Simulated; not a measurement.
# SrHGeGaAu3RbSe2, a composed functional: a self-consistent calculation at fixed positions

Program: an electronic-structure code (development build), plane waves with its own PAW datasets. The cell is a stack of two films. It was generated, and needn't be a real material.

## Input

Lengths are in Å, energies in eV and positions fractional. Keys for the starting density, mixing and convergence are left out.

```yaml
crystal:
  lattice:
    - [5.602411, -0.014864, 0.191983]
    - [-0.012671, 4.707789, 0.051764]
    - [0.350996, 0.111018, 10.573776]
  atoms:
    - { symbol: Sr, position: [0.510266, 0.862701, 0.050906] }
    - { symbol: H, position: [0.414554, 0.294625, 0.119553] }
    - { symbol: Ge, position: [0.996509, 0.824376, 0.248454] }
    - { symbol: Ga, position: [0.082662, 0.36434, 0.140732] }
    - { symbol: Au, position: [0.409553, 0.636859, 0.756567] }
    - { symbol: Au, position: [0.135411, 0.628156, 0.438684] }
    - { symbol: Au, position: [0.881535, 0.630312, 0.759821] }
    - { symbol: Rb, position: [0.673535, 0.134803, 0.422762] }
    - { symbol: Se, position: [0.621079, 0.981431, 0.869512] }
    - { symbol: Se, position: [0.13273, 0.319241, 0.653254] }
kpoints:
  mp_grid: { grid: [3, 4, 2], shift: [0.0, 0.5, 0.0] }
magnetization:
  spin_polarized: false
scf:
  occupations: { method: gaussian, width: 0.2946 }
  lower_state_search: "off"
hamiltonian:
  pseudopotentials: { kind: paw }
  xc:
    exchange: { pbe: { weight: 1.0, kappa: 0.996, mu: 0.1996 } }
    correlation: pbe
basis:
  ecutwfc: 420
```

## Result

- Free energy: -65155.0048 eV per cell, -6515.5005 eV per atom (its zero depends on the PAW datasets)
- Energy extrapolated to zero smearing: -65154.9239 eV per cell
- Valence electrons: 136
- k-points at the start of the run: 12
- Spin: not polarised

Electrons near each atom are the smooth valence density's integral over a sphere (radii in Å: Sr 1.40, H 0.66, Ge 1.40, Ga 1.40, Au 1.40, Rb 1.40, Se 1.40). The spheres may overlap, only waves up to 11 Å⁻¹ are summed, and the values aren't ionic charges.

| Atom | Electrons |
|---|---|
| Sr 1 | 8.71 |
| H 2 | 0.64 |
| Ge 3 | 13.00 |
| Ga 4 | 11.83 |
| Au 5 | 17.94 |
| Au 6 | 17.83 |
| Au 7 | 18.01 |
| Rb 8 | 7.48 |
| Se 9 | 15.81 |
| Se 10 | 15.19 |

Long-wave Fourier components of the smooth valence density, as its integral over the cell times exp(-iG·r), in electrons:

| h k l | d, Å | Re | Im |
|---|---|---|---|
| 0 0 1 | 10.554 | -3.10 | 22.9 |
| 1 0 0 | 5.593 | 19.0 | -10.0 |
| 0 0 2 | 5.277 | -31.0 | 4.31 |
| 1 0 1 | 5.086 | -27.0 | -5.52 |
| 1 0 -1 | 4.809 | -13.1 | 35.4 |
| 0 1 0 | 4.707 | -17.0 | 25.6 |
| 0 1 1 | 4.334 | 10.3 | -11.6 |
| 0 1 -1 | 4.264 | 22.8 | 15.6 |
| 1 0 2 | 3.974 | -33.1 | -20.1 |
| 1 0 -2 | 3.715 | 6.42 | 13.4 |
| 1 -1 0 | 3.613 | -19.4 | 26.4 |
| 1 1 0 | 3.590 | -27.6 | 22.1 |
| 0 1 2 | 3.551 | -9.24 | -0.52 |
| 0 0 3 | 3.518 | -14.1 | -31.8 |

This state isn't known to be the ground state.
